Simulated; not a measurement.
# Sb5Cu2Zn, r2SCAN: a self-consistent calculation at fixed positions

Program: an electronic-structure code (development build), plane waves with its own PAW datasets. The cell is a known structure type with other elements put in, then strained and with its atoms displaced. It was generated, and needn't be a real material.

## Input

Lengths are in Å, energies in eV and positions fractional. Keys for the starting density, mixing and convergence are left out.

```yaml
crystal:
  lattice:
    - [0.188654, 5.806806, 0.008426]
    - [5.906261, 0.188654, -0.058472]
    - [3.105731, 2.989333, -5.944645]
  atoms:
    - { symbol: Sb, position: [0.522967, 0.521066, 0.937202] }
    - { symbol: Sb, position: [0.591458, 0.579833, 0.27189] }
    - { symbol: Sb, position: [0.383288, 0.929252, 0.761647] }
    - { symbol: Sb, position: [0.098419, 0.149987, 0.275375] }
    - { symbol: Sb, position: [0.900501, 0.386692, 0.69234] }
    - { symbol: Cu, position: [0.744659, 0.26967, 0.517255] }
    - { symbol: Cu, position: [0.259196, 0.759769, 0.506033] }
    - { symbol: Zn, position: [0.033389, 0.007642, 0.969512] }
kpoints:
  mp_grid: { grid: [4, 4, 3], shift: [0.0, 0.0, 0.0] }
magnetization:
  spin_polarized: false
scf:
  occupations: { method: fermi_dirac }
  lower_state_search: "off"
hamiltonian:
  pseudopotentials: { kind: paw }
  xc: r2scan
basis:
  ecutwfc: 500
```

## Result

- Free energy: -49079.1854 eV per cell, -6134.8982 eV per atom (its zero depends on the PAW datasets)
- Energy extrapolated to zero smearing: -49079.1209 eV per cell
- Valence electrons: 125
- k-points at the start of the run: 26
- Spin: not polarised

Electrons near each atom are the smooth valence density's integral over a sphere (radii in Å: Sb 1.40, Cu 1.40, Zn 1.40). The spheres may overlap, only waves up to 11 Å⁻¹ are summed, and the values aren't ionic charges.

| Atom | Electrons |
|---|---|
| Sb 1 | 13.40 |
| Sb 2 | 13.17 |
| Sb 3 | 13.59 |
| Sb 4 | 13.14 |
| Sb 5 | 13.47 |
| Cu 6 | 19.27 |
| Cu 7 | 18.51 |
| Zn 8 | 11.57 |

Long-wave Fourier components of the smooth valence density, as its integral over the cell times exp(-iG·r), in electrons:

| h k l | d, Å | Re | Im |
|---|---|---|---|
| 0 0 1 | 5.919 | -20.2 | 8.90 |
| 0 1 1 | 5.320 | 3.56 | 7.89 |
| 0 1 0 | 5.236 | -4.40 | -5.53 |
| 1 0 0 | 5.215 | -2.84 | -1.85 |
| 1 0 1 | 5.199 | -4.25 | -5.62 |
| 1 1 1 | 4.274 | -12.0 | 0.64 |
| 1 -1 0 | 4.007 | -12.2 | -3.82 |
| 1 1 2 | 3.484 | 48.9 | 34.7 |
| 1 1 0 | 3.446 | 47.6 | -45.4 |
| 1 -1 -1 | 3.343 | 42.9 | 33.6 |
| 0 1 2 | 3.310 | -6.21 | 6.92 |
| 1 -1 1 | 3.293 | 52.2 | -33.2 |
| 1 0 -1 | 3.268 | -1.77 | -1.20 |
| 1 0 2 | 3.256 | 8.36 | -7.73 |

This state isn't known to be the ground state.
